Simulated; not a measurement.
# B2Ho, r2SCANh: a self-consistent calculation at fixed positions

Program: an electronic-structure code (development build), plane waves with its own PAW datasets. The cell matches entry 1510717 of the Crystallography Open Database, at 0.998 times its volume per atom.

## Input

Lengths are in Å, energies in eV and positions fractional. Keys for the starting density, mixing and convergence are left out.

```yaml
crystal:
  lattice:
    - [3.278384, 0.0, 0.0]
    - [-1.639192, 2.839165, 0.0]
    - [0.0, 0.0, 3.80996]
  atoms:
    - { symbol: B, position: [0.3333, 0.6667, 0.5] }
    - { symbol: B, position: [0.6666, 0.3333, 0.5] }
    - { symbol: Ho, position: [0.0, 0.0, 0.0] }
kpoints:
  mp_grid: { grid: [4, 4, 3], shift: [0, 0, 0] }
magnetization:
  spin_polarized: false
scf:
  occupations: { method: fermi_dirac, width: 0.0713 }
hamiltonian:
  pseudopotentials: { kind: paw }
  xc: r2scanh
basis:
  ecutwfc: 500
```

## Result

The hybrid ran on the mesh above. Its free energy and density were then corrected to a 6×6×5 mesh, by adding the change that an r2SCAN run showed between the two meshes.

- Free energy: -11639.9620 eV per cell, -3879.9873 eV per atom (its zero depends on the PAW datasets)
- Valence electrons: 27
- Spin: not polarised

Electrons near each atom are the smooth valence density's integral over a sphere (radii in Å: B 1.15, Ho 1.40). The spheres may overlap, only waves up to 11 Å⁻¹ are summed, and the values aren't ionic charges.

| Atom | Electrons |
|---|---|
| B 1 | 2.99 |
| B 2 | 2.99 |
| Ho 3 | 19.08 |

Long-wave Fourier components of the smooth valence density, as its integral over the cell times exp(-iG·r), in electrons:

| h k l | d, Å | Re | Im |
|---|---|---|---|
| 0 0 1 | 3.810 | 11.8 | 0.00 |
| 0 1 0 | 2.839 | 11.6 | 0.00 |
| 1 0 0 | 2.839 | 11.6 | 0.00 |
| 1 -1 0 | 2.839 | 11.6 | 0.00 |
| 0 1 1 | 2.277 | 11.5 | 0.00 |
| 0 1 -1 | 2.277 | 11.5 | 0.00 |
| 1 0 1 | 2.277 | 11.5 | 0.00 |
| 1 0 -1 | 2.277 | 11.5 | 0.00 |
| 1 -1 1 | 2.277 | 11.5 | 0.00 |
| 1 -1 -1 | 2.277 | 11.5 | 0.00 |
| 0 0 2 | 1.905 | 9.36 | 0.00 |
| 1 1 0 | 1.639 | 7.16 | 0.00 |
| 1 -2 0 | 1.639 | 7.16 | 0.00 |
| 2 -1 0 | 1.639 | 7.17 | 0.00 |

A later search on this cell and these settings reached a state 40 meV per atom lower, so the state above isn't the ground state.
